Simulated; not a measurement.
# Cr2B6Ce, PBE: a self-consistent calculation at fixed positions

Program: an electronic-structure code (development build), plane waves with its own PAW datasets. The cell is strained, with displaced atoms. It was generated, and needn't be a real material.

## Input

Lengths are in Å, energies in eV and positions fractional. Keys for the starting density, mixing and convergence are left out.

```yaml
crystal:
  lattice:
    - [-0.001477, 0.001618, 3.072599]
    - [3.245946, -4.12984, 1.532568]
    - [3.268026, 4.146088, -1.535693]
  atoms:
    - { symbol: Cr, position: [0.1494, 0.852249, 0.162364] }
    - { symbol: Cr, position: [0.849039, 0.156224, 0.861305] }
    - { symbol: B, position: [0.332229, 0.84787, 0.532681] }
    - { symbol: B, position: [0.698046, 0.114583, 0.47052] }
    - { symbol: B, position: [0.666221, 0.539112, 0.882645] }
    - { symbol: B, position: [0.319442, 0.463488, 0.134251] }
    - { symbol: B, position: [0.518218, 0.85829, 0.855718] }
    - { symbol: B, position: [0.527841, 0.133215, 0.124715] }
    - { symbol: Ce, position: [0.007198, 0.504838, 0.517975] }
kpoints:
  mp_grid: { grid: [6, 4, 4], shift: [0.0, 0.0, 0.5] }
magnetization:
  spin_polarized: false
scf:
  occupations: { method: fermi_dirac }
  lower_state_search: "off"
hamiltonian:
  pseudopotentials: { kind: paw }
  xc: pbe
basis:
  ecutwfc: 420
```

## Result

- Free energy: -14266.6101 eV per cell, -1585.1789 eV per atom (its zero depends on the PAW datasets)
- Energy extrapolated to zero smearing: -14266.5256 eV per cell
- Valence electrons: 58
- k-points at the start of the run: 48
- Spin: not polarised

Electrons near each atom are the smooth valence density's integral over a sphere (radii in Å: Cr 1.40, B 1.15, Ce 1.40). The spheres may overlap, only waves up to 11 Å⁻¹ are summed, and the values aren't ionic charges.

| Atom | Electrons |
|---|---|
| Cr 1 | 14.32 |
| Cr 2 | 14.38 |
| B 3 | 3.24 |
| B 4 | 2.98 |
| B 5 | 3.17 |
| B 6 | 3.09 |
| B 7 | 3.56 |
| B 8 | 3.53 |
| Ce 9 | 9.92 |

Long-wave Fourier components of the smooth valence density, as its integral over the cell times exp(-iG·r), in electrons:

| h k l | d, Å | Re | Im |
|---|---|---|---|
| 0 0 1 | 5.131 | 7.38 | -0.01 |
| 0 1 0 | 5.107 | 6.99 | 0.38 |
| 0 1 -1 | 4.139 | -0.21 | -0.27 |
| 0 1 1 | 3.257 | 19.4 | -2.96 |
| 1 0 0 | 2.881 | 10.1 | 0.31 |
| 1 1 -1 | 2.880 | 9.27 | 1.05 |
| 1 0 -1 | 2.780 | 13.6 | 1.60 |
| 1 1 0 | 2.778 | 14.1 | 0.12 |
| 0 0 2 | 2.566 | -0.44 | -0.04 |
| 0 2 0 | 2.553 | -1.11 | -0.01 |
| 0 1 -2 | 2.545 | -16.2 | -2.55 |
| 0 2 -1 | 2.536 | -16.4 | -0.35 |
| 1 0 1 | 2.310 | -8.98 | 0.73 |
| 1 1 -2 | 2.309 | -9.00 | -0.87 |

This state isn't known to be the ground state.
